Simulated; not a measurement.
# Na2Ge2Al2, r2SCAN: a self-consistent calculation at fixed positions

Program: an electronic-structure code (development build), plane waves with its own PAW datasets. The cell matches entry 7221266 of the Crystallography Open Database, at 1.048 times its volume per atom.

## Input

Lengths are in Å, energies in eV and positions fractional. Keys for the starting density, mixing and convergence are left out.

```yaml
crystal:
  lattice:
    - [4.229876, 0.0, 0.0]
    - [0.0, 4.229876, 0.0]
    - [0.0, 0.0, 7.544499]
  atoms:
    - { symbol: Na, position: [0.25, 0.25, 0.618] }
    - { symbol: Na, position: [0.75, 0.75, 0.382] }
    - { symbol: Ge, position: [0.25, 0.25, 0.217] }
    - { symbol: Ge, position: [0.75, 0.75, 0.783] }
    - { symbol: Al, position: [0.75, 0.25, 0.0] }
    - { symbol: Al, position: [0.25, 0.75, 0.0] }
kpoints:
  mp_grid: { grid: [4, 4, 3], shift: [0.5, 0.5, 0.0] }
magnetization:
  spin_polarized: false
scf:
  occupations: { method: fermi_dirac }
  lower_state_search: "off"
hamiltonian:
  pseudopotentials: { kind: paw }
  xc: r2scan
basis:
  ecutwfc: 500
```

## Result

- Free energy: -12665.4268 eV per cell, -2110.9045 eV per atom (its zero depends on the PAW datasets)
- Energy extrapolated to zero smearing: -12665.4253 eV per cell
- Valence electrons: 52
- k-points at the start of the run: 6
- Spin: not polarised

Electrons near each atom are the smooth valence density's integral over a sphere (radii in Å: Na 1.40, Ge 1.40, Al 1.40). The spheres may overlap, only waves up to 11 Å⁻¹ are summed, and the values aren't ionic charges.

| Atom | Electrons |
|---|---|
| Na 1 | 8.22 |
| Na 2 | 8.22 |
| Ge 3 | 12.99 |
| Ge 4 | 12.99 |
| Al 5 | 1.99 |
| Al 6 | 1.99 |

Long-wave Fourier components of the smooth valence density, as its integral over the cell times exp(-iG·r), in electrons:

| h k l | d, Å | Re | Im |
|---|---|---|---|
| 0 0 1 | 7.545 | -2.32 | 0.00 |
| 0 0 2 | 3.772 | -16.9 | 0.00 |
| 0 1 1 | 3.690 | -11.6 | 0.00 |
| 0 1 -1 | 3.690 | 11.6 | 0.00 |
| 1 0 1 | 3.690 | -11.6 | 0.00 |
| 1 0 -1 | 3.690 | 11.6 | 0.00 |
| 1 1 0 | 2.991 | -31.8 | 0.00 |
| 1 -1 0 | 2.991 | 31.8 | 0.00 |
| 0 1 2 | 2.815 | -20.4 | 0.00 |
| 0 1 -2 | 2.815 | 20.4 | 0.00 |
| 1 0 2 | 2.815 | -20.4 | 0.00 |
| 1 0 -2 | 2.815 | 20.4 | 0.00 |
| 1 1 1 | 2.780 | 6.34 | 0.00 |
| 1 1 -1 | 2.780 | 6.34 | 0.00 |

This state isn't known to be the ground state.
